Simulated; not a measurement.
# Hg2H2, PBE: a self-consistent calculation at fixed positions

Program: an electronic-structure code (development build), plane waves with its own PAW datasets. The cell is a known structure type with other elements put in, at an estimated volume. It was generated, and needn't be a real material.

## Input

Lengths are in Å, energies in eV and positions fractional. Keys for the starting density, mixing and convergence are left out.

```yaml
crystal:
  lattice:
    - [0.0, 3.537306, 0.0]
    - [3.537306, 0.0, 0.0]
    - [1.768653, 1.768653, -5.267301]
  atoms:
    - { symbol: Hg, position: [0.111, 0.111, 0.778] }
    - { symbol: Hg, position: [0.889, 0.889, 0.222] }
    - { symbol: H, position: [0.323, 0.323, 0.354] }
    - { symbol: H, position: [0.677, 0.677, 0.646] }
kpoints:
  mp_grid: { grid: [5, 5, 4], shift: [0.5, 0.5, 0.0] }
magnetization:
  spin_polarized: false
scf:
  occupations: { method: fermi_dirac }
  lower_state_search: "off"
hamiltonian:
  pseudopotentials: { kind: paw }
  xc: pbe
basis:
  ecutwfc: 420
```

## Result

- Free energy: -27655.5199 eV per cell, -6913.8800 eV per atom (its zero depends on the PAW datasets)
- Energy extrapolated to zero smearing: -27655.5030 eV per cell
- Valence electrons: 42
- k-points at the start of the run: 33
- Spin: not polarised

Electrons near each atom are the smooth valence density's integral over a sphere (radii in Å: Hg 1.40, H 0.66). The spheres may overlap, only waves up to 11 Å⁻¹ are summed, and the values aren't ionic charges.

| Atom | Electrons |
|---|---|
| Hg 1 | 18.66 |
| Hg 2 | 18.66 |
| H 3 | 0.54 |
| H 4 | 0.54 |

Long-wave Fourier components of the smooth valence density, as its integral over the cell times exp(-iG·r), in electrons:

| h k l | d, Å | Re | Im |
|---|---|---|---|
| 0 0 1 | 5.267 | 4.86 | 0.00 |
| 0 1 0 | 3.353 | 20.2 | 0.00 |
| 0 1 1 | 3.353 | 20.2 | 0.00 |
| 1 0 0 | 3.353 | 20.2 | 0.00 |
| 1 0 1 | 3.353 | 20.2 | 0.00 |
| 0 0 2 | 2.634 | -21.0 | 0.00 |
| 1 1 1 | 2.501 | 22.1 | 0.00 |
| 1 -1 0 | 2.501 | 22.1 | 0.00 |
| 0 1 2 | 2.492 | -9.22 | 0.00 |
| 0 1 -1 | 2.492 | -9.22 | 0.00 |
| 1 0 2 | 2.492 | -9.22 | 0.00 |
| 1 0 -1 | 2.492 | -9.22 | 0.00 |
| 1 1 0 | 2.259 | 2.73 | 0.00 |
| 1 1 2 | 2.259 | 2.73 | 0.00 |

This state isn't known to be the ground state.
